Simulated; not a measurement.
# O10Sr2CsTa3, PBE: a self-consistent calculation at fixed positions

Program: an electronic-structure code (development build), plane waves with its own PAW datasets. The cell is strained, with displaced atoms. It was generated, and needn't be a real material.

## Input

Lengths are in Å, energies in eV and positions fractional. Keys for the starting density, mixing and convergence are left out.

```yaml
crystal:
  lattice:
    - [3.88189791, -0.00271988, -0.02636729]
    - [-0.00271988, 3.8505185, 0.00753212]
    - [-0.10506271, 0.03001237, 15.55803838]
  atoms:
    - { symbol: O, position: [0.98043078, 0.53299373, 0.25851905] }
    - { symbol: O, position: [0.47087715, 0.00069675, 0.26480762] }
    - { symbol: O, position: [0.03014002, 0.49485339, 0.74523118] }
    - { symbol: O, position: [0.53781353, 0.99993419, 0.7372832] }
    - { symbol: Sr, position: [0.47066133, 0.52842414, 0.14555347] }
    - { symbol: Sr, position: [0.51960028, 0.48074933, 0.85510036] }
    - { symbol: O, position: [0.9958425, 0.99242148, 0.4000108] }
    - { symbol: O, position: [0.97548317, 0.98810403, 0.5975294] }
    - { symbol: Cs, position: [0.46643157, 0.50431175, 0.49889307] }
    - { symbol: Ta, position: [0.99681077, 0.0022012, 0.28172547] }
    - { symbol: Ta, position: [0.994363, 0.01637898, 0.71877026] }
    - { symbol: O, position: [0.00713966, 0.03201085, 0.12171529] }
    - { symbol: O, position: [0.0092106, 0.99241811, 0.87168342] }
    - { symbol: O, position: [0.01087293, 0.48045557, 0.00455444] }
    - { symbol: O, position: [0.49824856, 0.0146076, 0.00302176] }
    - { symbol: Ta, position: [0.96330514, 0.00401288, 0.99519551] }
kpoints:
  mp_grid: { grid: [5, 5, 2], shift: [0.5, 0.5, 0.5] }
magnetization:
  spin_polarized: false
scf:
  occupations: { method: fermi_dirac, width: 0.0711 }
  lower_state_search: "off"
hamiltonian:
  pseudopotentials: { kind: paw }
  xc: pbe
basis:
  ecutwfc: 420
```

## Result

- Free energy: -48250.3314 eV per cell, -3015.6457 eV per atom (its zero depends on the PAW datasets)
- Energy extrapolated to zero smearing: -48250.3314 eV per cell
- Valence electrons: 128
- k-points at the start of the run: 25
- Spin: not polarised

Electrons near each atom are the smooth valence density's integral over a sphere (radii in Å: O 0.95, Sr 1.40, Cs 1.40, Ta 1.40). The spheres may overlap, only waves up to 11 Å⁻¹ are summed, and the values aren't ionic charges.

| Atom | Electrons |
|---|---|
| O 1 | 5.86 |
| O 2 | 5.85 |
| O 3 | 5.84 |
| O 4 | 5.87 |
| Sr 5 | 8.07 |
| Sr 6 | 8.08 |
| O 7 | 5.67 |
| O 8 | 5.63 |
| Cs 9 | 6.70 |
| Ta 10 | 12.26 |
| Ta 11 | 12.19 |
| O 12 | 5.73 |
| O 13 | 5.76 |
| O 14 | 5.87 |
| O 15 | 5.88 |
| Ta 16 | 12.49 |

Long-wave Fourier components of the smooth valence density, as the integral over the cell of the density times exp(-iG·r), in electrons:

| h k l | d, Å | Re | Im |
|---|---|---|---|
| 0 0 1 | 15.557 | 19.8 | 0.10 |
| 0 0 2 | 7.778 | -14.1 | 0.76 |
| 0 0 3 | 5.186 | 11.9 | -0.53 |
| 0 0 4 | 3.889 | 25.1 | -1.70 |
| 1 0 0 | 3.882 | 28.8 | 0.97 |
| 0 1 0 | 3.850 | 28.7 | -1.08 |
| 1 0 -1 | 3.778 | 3.79 | 0.67 |
| 1 0 1 | 3.754 | -1.29 | 1.15 |
| 0 1 1 | 3.741 | 2.85 | -1.90 |
| 0 1 -1 | 3.734 | -1.80 | -2.44 |
| 1 0 -2 | 3.492 | -3.85 | 0.12 |
| 0 1 2 | 3.456 | -4.12 | -0.60 |
| 1 0 2 | 3.455 | -5.40 | 1.05 |
| 0 1 -2 | 3.446 | -4.24 | -1.67 |

This state isn't known to be the ground state.
